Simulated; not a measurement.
# Dy2N2, r2SCAN: a self-consistent calculation at fixed positions

Program: an electronic-structure code (development build), plane waves with its own PAW datasets. The cell is a known structure type with other elements put in, at an estimated volume. It was generated, and needn't be a real material.

## Input

Lengths are in Å, energies in eV and positions fractional. Keys for the starting density, mixing and convergence are left out.

```yaml
crystal:
  lattice:
    - [4.7743836, 2.3871918, 2.3871918]
    - [2.3871918, 4.7743836, 2.3871918]
    - [2.3871918, 2.3871918, 4.7743836]
  atoms:
    - { symbol: Dy, position: [0.0, 0.0, 0.0], spin: 5.0 }
    - { symbol: Dy, position: [0.5, 0.5, 0.5], spin: -5.0 }
    - { symbol: "N", position: [0.25, 0.25, 0.25] }
    - { symbol: "N", position: [0.75, 0.75, 0.75] }
kpoints:
  mp_grid: { grid: [6, 6, 6], shift: [0.5, 0.5, 0.5] }
magnetization:
  spin_polarized: true
scf:
  occupations: { method: gaussian, width: 0.0853 }
hamiltonian:
  pseudopotentials: { kind: paw }
  xc: r2scan
basis:
  ecutwfc: 500
```

## Result

- Free energy: -22013.3160 eV per cell, -5503.3290 eV per atom (its zero depends on the PAW datasets)
- Energy extrapolated to zero smearing: -22013.3147 eV per cell
- Valence electrons: 50
- k-points at the start of the run: 28
- Spin: collinear
- Total spin moment of the cell: about 0.0 μB

Electrons near each atom are the smooth valence density's integral over a sphere (radii in Å: Dy 1.40, N 1.02). The spheres may overlap, only waves up to 11 Å⁻¹ are summed, and the values aren't ionic charges. The spin moments are the program's own, from other spheres that don't overlap.

| Atom | Electrons | Spin moment, μB |
|---|---|---|
| Dy 1 | 18.02 | 4.94 |
| Dy 2 | 18.02 | -4.94 |
| N 3 | 4.94 | 0.00 |
| N 4 | 4.94 | 0.00 |

Long-wave Fourier components of the smooth valence density, as its integral over the cell times exp(-iG·r), in electrons:

| h k l | d, Å | Re | Im |
|---|---|---|---|
| 0 1 1 | 2.756 | 17.0 | 0.00 |
| 1 0 1 | 2.756 | 17.0 | 0.00 |
| 1 1 0 | 2.756 | 17.0 | 0.00 |
| 2 2 2 | 2.756 | 17.0 | 0.00 |
| 1 1 2 | 2.387 | 26.4 | 0.00 |
| 1 2 1 | 2.387 | 26.4 | 0.00 |
| 2 1 1 | 2.387 | 26.4 | 0.00 |
| 0 1 -1 | 1.688 | 16.1 | 0.00 |
| 3 2 3 | 1.688 | 16.1 | 0.00 |
| 1 0 -1 | 1.688 | 16.1 | 0.00 |
| 1 -1 0 | 1.688 | 16.1 | 0.00 |
| 2 3 3 | 1.688 | 16.1 | 0.00 |
| 3 3 2 | 1.688 | 16.1 | 0.00 |
| 0 0 2 | 1.440 | 8.23 | 0.00 |

This state isn't known to be the ground state. An open f shell has many self-consistent states, and a run often ends in a higher one.
